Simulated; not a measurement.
# Ba2Co2S4, PBE: a self-consistent calculation at fixed positions

Program: an electronic-structure code (development build), plane waves with its own PAW datasets. The cell is strained, with displaced atoms. It was generated, and needn't be a real material.

## Input

Lengths are in Å, energies in eV and positions fractional. Keys for the starting density, mixing and convergence are left out.

```yaml
crystal:
  lattice:
    - [4.552484, 0.032142, -0.015322]
    - [0.062856, 8.920428, -0.0132]
    - [0.019174, -0.006512, 4.58055]
  atoms:
    - { symbol: Ba, position: [0.723772, 0.203841, 0.25216] }
    - { symbol: Ba, position: [0.19189, 0.823907, 0.756125] }
    - { symbol: Co, position: [0.740791, 0.592919, 0.269359] }
    - { symbol: Co, position: [0.217751, 0.422085, 0.765838] }
    - { symbol: S, position: [0.798686, 0.870944, 0.203612] }
    - { symbol: S, position: [0.227108, 0.165182, 0.719542] }
    - { symbol: S, position: [0.29216, 0.507815, 0.214488] }
    - { symbol: S, position: [0.789108, 0.466325, 0.743443] }
kpoints:
  mp_grid: { grid: [4, 2, 4], shift: [0.5, 0.0, 0.0] }
magnetization:
  spin_polarized: false
scf:
  occupations: { method: fermi_dirac }
  lower_state_search: "off"
hamiltonian:
  pseudopotentials: { kind: paw }
  xc: pbe
basis:
  ecutwfc: 420
```

## Result

- Free energy: -25767.4200 eV per cell, -3220.9275 eV per atom (its zero depends on the PAW datasets)
- Energy extrapolated to zero smearing: -25767.3086 eV per cell
- Valence electrons: 78
- k-points at the start of the run: 16
- Spin: not polarised

Electrons near each atom are the smooth valence density's integral over a sphere (radii in Å: Ba 1.40, Co 1.39, S 1.32). The spheres may overlap, only waves up to 11 Å⁻¹ are summed, and the values aren't ionic charges.

| Atom | Electrons |
|---|---|
| Ba 1 | 7.38 |
| Ba 2 | 7.39 |
| Co 3 | 16.46 |
| Co 4 | 17.03 |
| S 5 | 5.36 |
| S 6 | 5.35 |
| S 7 | 5.40 |
| S 8 | 5.54 |

Long-wave Fourier components of the smooth valence density, as its integral over the cell times exp(-iG·r), in electrons:

| h k l | d, Å | Re | Im |
|---|---|---|---|
| 0 1 0 | 8.920 | -25.9 | -0.87 |
| 0 0 1 | 4.581 | 1.03 | 0.17 |
| 1 0 0 | 4.552 | 5.13 | 0.48 |
| 0 2 0 | 4.460 | 11.1 | 2.00 |
| 0 1 -1 | 4.080 | -11.8 | 0.69 |
| 1 1 0 | 4.078 | -10.1 | 1.26 |
| 0 1 1 | 4.070 | 11.7 | -0.30 |
| 1 -1 0 | 4.032 | 10.1 | -0.45 |
| 1 0 1 | 3.230 | 33.6 | 4.06 |
| 1 0 -1 | 3.228 | -32.7 | -8.88 |
| 1 2 0 | 3.208 | 21.1 | 3.33 |
| 0 2 -1 | 3.200 | 24.5 | 2.35 |
| 0 2 1 | 3.191 | -22.8 | 5.53 |
| 1 -2 0 | 3.163 | -19.9 | -7.10 |

This state isn't known to be the ground state.
